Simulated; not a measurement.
# Pd2B2Tl4, a composed functional: a self-consistent calculation at fixed positions

Program: an electronic-structure code (development build), plane waves with its own PAW datasets. The cell is a known structure type with other elements put in, at an estimated volume. It was generated, and needn't be a real material.

## Input

Lengths are in Å, energies in eV and positions fractional. Keys for the starting density, mixing and convergence are left out.

```yaml
crystal:
  lattice:
    - [4.080095, 0.0, 0.0]
    - [2.040048, -4.921756, 0.0]
    - [0.0, 0.0, -7.415645]
  atoms:
    - { symbol: Pd, position: [0.28306, 0.43388, 0.75] }
    - { symbol: Pd, position: [0.71694, 0.56612, 0.25] }
    - { symbol: B, position: [0.56698, 0.86604, 0.75] }
    - { symbol: B, position: [0.43302, 0.13396, 0.25] }
    - { symbol: Tl, position: [0.14403, 0.71194, 0.44878] }
    - { symbol: Tl, position: [0.85597, 0.28806, 0.94878] }
    - { symbol: Tl, position: [0.85597, 0.28806, 0.55122] }
    - { symbol: Tl, position: [0.14403, 0.71194, 0.05122] }
kpoints:
  mp_grid: { grid: [3, 2, 1], shift: [0, 0, 0] }
magnetization:
  spin_polarized: false
scf:
  occupations: { method: gaussian, width: 0.0759 }
hamiltonian:
  pseudopotentials: { kind: paw }
  xc:
    exchange: pbe
    correlation: pbe
    exx: { coeff: 0.426, omega: 0.195 }
basis:
  ecutwfc: 420
```

## Result

The hybrid ran on the mesh above. Its free energy and density were then corrected to a 5×4×3 mesh, by adding the change that a PBE run showed between the two meshes.

- Free energy: -60058.2608 eV per cell, -7507.2826 eV per atom (its zero depends on the PAW datasets)
- Valence electrons: 94
- k-points at the start of the run: 4
- Spin: not polarised

Electrons near each atom are the smooth valence density's integral over a sphere (radii in Å: Pd 1.40, B 1.15, Tl 1.40). The spheres may overlap, only waves up to 11 Å⁻¹ are summed, and the values aren't ionic charges.

| Atom | Electrons |
|---|---|
| Pd 1 | 17.67 |
| Pd 2 | 17.67 |
| B 3 | 1.98 |
| B 4 | 1.98 |
| Tl 5 | 11.48 |
| Tl 6 | 11.48 |
| Tl 7 | 11.48 |
| Tl 8 | 11.48 |

Long-wave Fourier components of the smooth valence density, as its integral over the cell times exp(-iG·r), in electrons:

| h k l | d, Å | Re | Im |
|---|---|---|---|
| 0 1 0 | 4.922 | -34.4 | 0.00 |
| 0 1 1 | 4.101 | 19.8 | 0.00 |
| 0 1 -1 | 4.101 | -19.8 | 0.00 |
| 1 0 0 | 3.769 | 12.3 | 0.00 |
| 1 1 0 | 3.769 | 12.3 | 0.00 |
| 0 0 2 | 3.708 | -3.41 | 0.00 |
| 1 1 1 | 3.360 | -16.1 | 0.00 |
| 1 1 -1 | 3.360 | 16.1 | 0.00 |
| 1 0 1 | 3.360 | 16.1 | 0.00 |
| 1 0 -1 | 3.360 | -16.1 | 0.00 |
| 0 1 2 | 2.962 | 14.6 | 0.00 |
| 0 1 -2 | 2.962 | 14.6 | 0.00 |
| 1 0 2 | 2.643 | 17.6 | 0.00 |
| 1 0 -2 | 2.643 | 17.6 | 0.00 |

This state isn't known to be the ground state.
